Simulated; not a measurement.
# Mg4Li4N4, a composed functional: a self-consistent calculation at fixed positions

Program: an electronic-structure code (development build), plane waves with its own PAW datasets. The cell matches entry 1526992 of the Crystallography Open Database, at 1.033 times its volume per atom.

## Input

Lengths are in Å, energies in eV and positions fractional. Keys for the starting density, mixing and convergence are left out.

```yaml
crystal:
  lattice:
    - [7.237297, 0.0, 0.0]
    - [0.0, 3.545463, 0.0]
    - [0.0, 0.0, 5.069363]
  atoms:
    - { symbol: Mg, position: [0.1442, 0.25, 0.0203] }
    - { symbol: Mg, position: [0.3558, 0.75, 0.5203] }
    - { symbol: Mg, position: [0.6442, 0.25, 0.4797] }
    - { symbol: Mg, position: [0.8558, 0.75, 0.9797] }
    - { symbol: Li, position: [0.0948, 0.25, 0.5281] }
    - { symbol: Li, position: [0.4052, 0.75, 0.0281] }
    - { symbol: Li, position: [0.5948, 0.25, 0.9719] }
    - { symbol: Li, position: [0.9052, 0.75, 0.4719] }
    - { symbol: "N", position: [0.3792, 0.25, 0.269] }
    - { symbol: "N", position: [0.1208, 0.75, 0.769] }
    - { symbol: "N", position: [0.8792, 0.25, 0.231] }
    - { symbol: "N", position: [0.6208, 0.75, 0.731] }
kpoints:
  mp_grid: { grid: [3, 5, 4], shift: [0.0, 0.0, 0.0] }
magnetization:
  spin_polarized: false
scf:
  occupations: { method: fermi_dirac }
  lower_state_search: "off"
hamiltonian:
  pseudopotentials: { kind: paw }
  xc:
    exchange: { pbe: { weight: 1.0, kappa: 0.506, mu: 0.2756 } }
    correlation: { pbe: { weight: 1.0, beta: 0.0707 } }
basis:
  ecutwfc: 420
```

## Result

- Free energy: -10074.6355 eV per cell, -839.5530 eV per atom (its zero depends on the PAW datasets)
- Energy extrapolated to zero smearing: -10074.6355 eV per cell
- Valence electrons: 72
- k-points at the start of the run: 18
- Spin: not polarised

Electrons near each atom are the smooth valence density's integral over a sphere (radii in Å: Mg 1.40, Li 1.40, N 1.02). The spheres may overlap, only waves up to 11 Å⁻¹ are summed, and the values aren't ionic charges.

| Atom | Electrons |
|---|---|
| Mg 1 | 9.47 |
| Mg 2 | 9.47 |
| Mg 3 | 9.47 |
| Mg 4 | 9.47 |
| Li 5 | 3.28 |
| Li 6 | 3.28 |
| Li 7 | 3.28 |
| Li 8 | 3.28 |
| N 9 | 4.82 |
| N 10 | 4.82 |
| N 11 | 4.82 |
| N 12 | 4.82 |

Long-wave Fourier components of the smooth valence density, as its integral over the cell times exp(-iG·r), in electrons:

| h k l | d, Å | Re | Im |
|---|---|---|---|
| 1 0 1 | 4.152 | 14.0 | 0.00 |
| 1 0 -1 | 4.152 | 14.0 | 0.00 |
| 2 0 0 | 3.619 | -3.37 | 0.00 |
| 2 0 1 | 2.945 | 11.8 | 0.00 |
| 2 0 -1 | 2.945 | -11.8 | 0.00 |
| 0 1 1 | 2.905 | -16.1 | 0.00 |
| 0 1 -1 | 2.905 | 16.1 | 0.00 |
| 1 1 1 | 2.696 | -16.2 | 0.00 |
| 1 1 -1 | 2.696 | -16.2 | 0.00 |
| 1 -1 1 | 2.696 | 16.2 | 0.00 |
| 1 -1 -1 | 2.696 | 16.2 | 0.00 |
| 0 0 2 | 2.535 | 20.5 | 0.00 |
| 2 1 0 | 2.533 | -20.2 | 0.00 |
| 2 -1 0 | 2.533 | 20.2 | 0.00 |

This state isn't known to be the ground state.
